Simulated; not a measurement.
# VTe, LDA +U: a self-consistent calculation at fixed positions

Program: an electronic-structure code (development build), plane waves with its own PAW datasets. The cell is a known structure type with other elements put in, at an estimated volume. It was generated, and needn't be a real material.

## Input

Lengths are in Å, energies in eV and positions fractional. Keys for the starting density, mixing and convergence are left out.

```yaml
crystal:
  lattice:
    - [0.0, 2.95390604, 2.95390604]
    - [2.95390604, 0.0, 2.95390604]
    - [2.95390604, 2.95390604, 0.0]
  atoms:
    - { symbol: V, position: [0.0, 0.0, 0.0], spin: 3.0 }
    - { symbol: Te, position: [0.5, 0.5, 0.5] }
kpoints:
  mp_grid: { grid: [5, 5, 5], shift: [0.0, 0.0, 0.0] }
magnetization:
  spin_polarized: true
scf:
  occupations: { method: gaussian, width: 0.0487 }
hamiltonian:
  pseudopotentials: { kind: paw }
  xc: lda
  hubbard:
    projectors: all-electron-ortho-atomic
    sites: [{ species: V, l: d, u_eff: 6.3 }]
basis:
  ecutwfc: 420
```

## Result

- Free energy: -9684.7112 eV per cell, -4842.3556 eV per atom (its zero depends on the PAW datasets)
- Energy extrapolated to zero smearing: -9684.7112 eV per cell
- Valence electrons: 29
- k-points at the start of the run: 10
- Spin: collinear
- Total spin moment of the cell: about 3.0 μB

Electrons near each atom are the smooth valence density's integral over a sphere (radii in Å: V 1.40, Te 1.40). The spheres may overlap, only waves up to 11 Å⁻¹ are summed, and the values aren't ionic charges. The spin moments are the program's own, from other spheres that don't overlap.

| Atom | Electrons | Spin moment, μB |
|---|---|---|
| V 1 | 11.64 | 2.78 |
| Te 2 | 14.29 | -0.08 |

Eigenvalues of the Hubbard occupation matrices (spin up; spin down):

- V 1 3d: 0.16 0.16 0.99 0.99 0.99; 0.02 0.02 0.02 0.09 0.09

Long-wave Fourier components of the smooth valence density, as the integral over the cell of the density times exp(-iG·r), in electrons:

| h k l | d, Å | Re | Im |
|---|---|---|---|
| 1 1 1 | 3.411 | -1.49 | 0.00 |
| 0 0 1 | 3.411 | -1.49 | 0.00 |
| 0 1 0 | 3.411 | -1.49 | 0.00 |
| 1 0 0 | 3.411 | -1.49 | 0.00 |
| 0 1 1 | 2.954 | 17.5 | 0.00 |
| 1 0 1 | 2.954 | 17.5 | 0.00 |
| 1 1 0 | 2.954 | 17.5 | 0.00 |
| 0 1 -1 | 2.089 | 12.4 | 0.00 |
| 1 0 -1 | 2.089 | 12.4 | 0.00 |
| 1 1 2 | 2.089 | 12.4 | 0.00 |
| 1 2 1 | 2.089 | 12.4 | 0.00 |
| 1 -1 0 | 2.089 | 12.4 | 0.00 |
| 2 1 1 | 2.089 | 12.4 | 0.00 |
| 2 2 2 | 1.705 | 9.47 | 0.00 |

This state isn't known to be the ground state.
